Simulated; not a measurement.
# LiZnSb, r2SCAN: a self-consistent calculation at fixed positions

Program: an electronic-structure code (development build), plane waves with its own PAW datasets. The cell is a known structure type with other elements put in, then strained and with its atoms displaced. It was generated, and needn't be a real material.

## Input

Lengths are in Å, energies in eV and positions fractional. Keys for the starting density, mixing and convergence are left out.

```yaml
crystal:
  lattice:
    - [-0.042288, 3.024959, 3.085514]
    - [3.033423, -0.091267, 3.134492]
    - [3.042775, 3.08329, -0.100619]
  atoms:
    - { symbol: Li, position: [0.797115, 0.75588, 0.719082] }
    - { symbol: Zn, position: [0.250797, 0.26436, 0.233801] }
    - { symbol: Sb, position: [0.979873, 0.951789, 0.004187] }
kpoints:
  mp_grid: { grid: [5, 5, 5], shift: [0.0, 0.5, 0.0] }
magnetization:
  spin_polarized: false
scf:
  occupations: { method: fermi_dirac, width: 0.1457 }
  lower_state_search: "off"
hamiltonian:
  pseudopotentials: { kind: paw }
  xc: r2scan
basis:
  ecutwfc: 500
```

## Result

- Free energy: -10030.8012 eV per cell, -3343.6004 eV per atom (its zero depends on the PAW datasets)
- Energy extrapolated to zero smearing: -10030.8002 eV per cell
- Valence electrons: 30
- k-points at the start of the run: 63
- Spin: not polarised

Electrons near each atom are the smooth valence density's integral over a sphere (radii in Å: Li 1.40, Zn 1.40, Sb 1.40). The spheres may overlap, only waves up to 11 Å⁻¹ are summed, and the values aren't ionic charges.

| Atom | Electrons |
|---|---|
| Li 1 | 2.95 |
| Zn 2 | 11.29 |
| Sb 3 | 13.39 |

Long-wave Fourier components of the smooth valence density, as the integral over the cell of the density times exp(-iG·r), in electrons:

| h k l | d, Å | Re | Im |
|---|---|---|---|
| 0 0 1 | 3.648 | 10.9 | -7.52 |
| 0 1 0 | 3.635 | 9.12 | -4.10 |
| 1 0 0 | 3.562 | 10.7 | -5.97 |
| 1 1 1 | 3.497 | 8.84 | 11.1 |
| 1 1 0 | 3.157 | -1.93 | 5.37 |
| 1 0 1 | 3.097 | -1.26 | 0.29 |
| 0 1 1 | 3.059 | -1.62 | 2.11 |
| 0 1 -1 | 2.266 | 14.8 | 0.43 |
| 1 0 -1 | 2.216 | 14.7 | -0.51 |
| 1 -1 0 | 2.189 | 14.7 | -0.95 |
| 1 2 1 | 2.178 | 13.2 | 3.28 |
| 1 1 2 | 2.164 | 14.2 | 3.15 |
| 2 1 1 | 2.160 | 13.7 | 2.54 |
| 1 1 -1 | 1.928 | 4.43 | -2.32 |

This state isn't known to be the ground state.
